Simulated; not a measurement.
# BaGa2Si2, PBE: a self-consistent calculation at fixed positions

Program: an electronic-structure code (development build), plane waves with its own PAW datasets. The cell is a known structure type with other elements put in, then strained and with its atoms displaced. It was generated, and needn't be a real material.

## Input

Lengths are in Å, energies in eV and positions fractional. Keys for the starting density, mixing and convergence are left out.

```yaml
crystal:
  lattice:
    - [4.303581, -0.149912, 0.019121]
    - [-2.281618, 4.054977, 0.039361]
    - [0.030593, 0.090381, 6.940589]
  atoms:
    - { symbol: Ba, position: [0.946761, 0.944767, 0.941674] }
    - { symbol: Ga, position: [0.286168, 0.735708, 0.610224] }
    - { symbol: Ga, position: [0.696026, 0.388342, 0.357015] }
    - { symbol: Si, position: [0.358689, 0.721945, 0.231227] }
    - { symbol: Si, position: [0.716324, 0.40066, 0.790101] }
kpoints:
  mp_grid: { grid: [5, 5, 3], shift: [0.0, 0.0, 0.5] }
magnetization:
  spin_polarized: false
scf:
  occupations: { method: cold, width: 0.1143 }
  lower_state_search: "off"
hamiltonian:
  pseudopotentials: { kind: paw }
  xc: pbe
basis:
  ecutwfc: 420
```

## Result

- Free energy: -14785.2030 eV per cell, -2957.0406 eV per atom (its zero depends on the PAW datasets)
- Energy extrapolated to zero smearing: -14785.2032 eV per cell
- Valence electrons: 44
- k-points at the start of the run: 38
- Spin: not polarised

Electrons near each atom are the smooth valence density's integral over a sphere (radii in Å: Ba 1.40, Ga 1.40, Si 1.40). The spheres may overlap, only waves up to 11 Å⁻¹ are summed, and the values aren't ionic charges.

| Atom | Electrons |
|---|---|
| Ba 1 | 7.64 |
| Ga 2 | 11.95 |
| Ga 3 | 11.81 |
| Si 4 | 3.16 |
| Si 5 | 3.43 |

Long-wave Fourier components of the smooth valence density, as its integral over the cell times exp(-iG·r), in electrons:

| h k l | d, Å | Re | Im |
|---|---|---|---|
| 0 0 1 | 6.939 | -8.00 | 1.09 |
| 0 1 0 | 3.972 | -5.90 | 6.21 |
| 1 -1 0 | 3.891 | -10.3 | -6.76 |
| 1 0 0 | 3.676 | -2.62 | 1.61 |
| 0 1 1 | 3.486 | -0.53 | 3.51 |
| 0 0 2 | 3.469 | -0.02 | 3.26 |
| 0 1 -1 | 3.409 | 17.9 | -7.95 |
| 1 -1 -1 | 3.399 | 19.3 | 4.29 |
| 1 -1 1 | 3.389 | 6.30 | 1.73 |
| 1 0 1 | 3.277 | 17.0 | 5.98 |
| 1 0 -1 | 3.221 | -3.27 | -0.01 |
| 0 1 2 | 2.647 | 17.1 | -1.10 |
| 1 -1 -2 | 2.594 | -8.87 | -4.25 |
| 1 -1 2 | 2.585 | 12.2 | 8.83 |

This state isn't known to be the ground state.
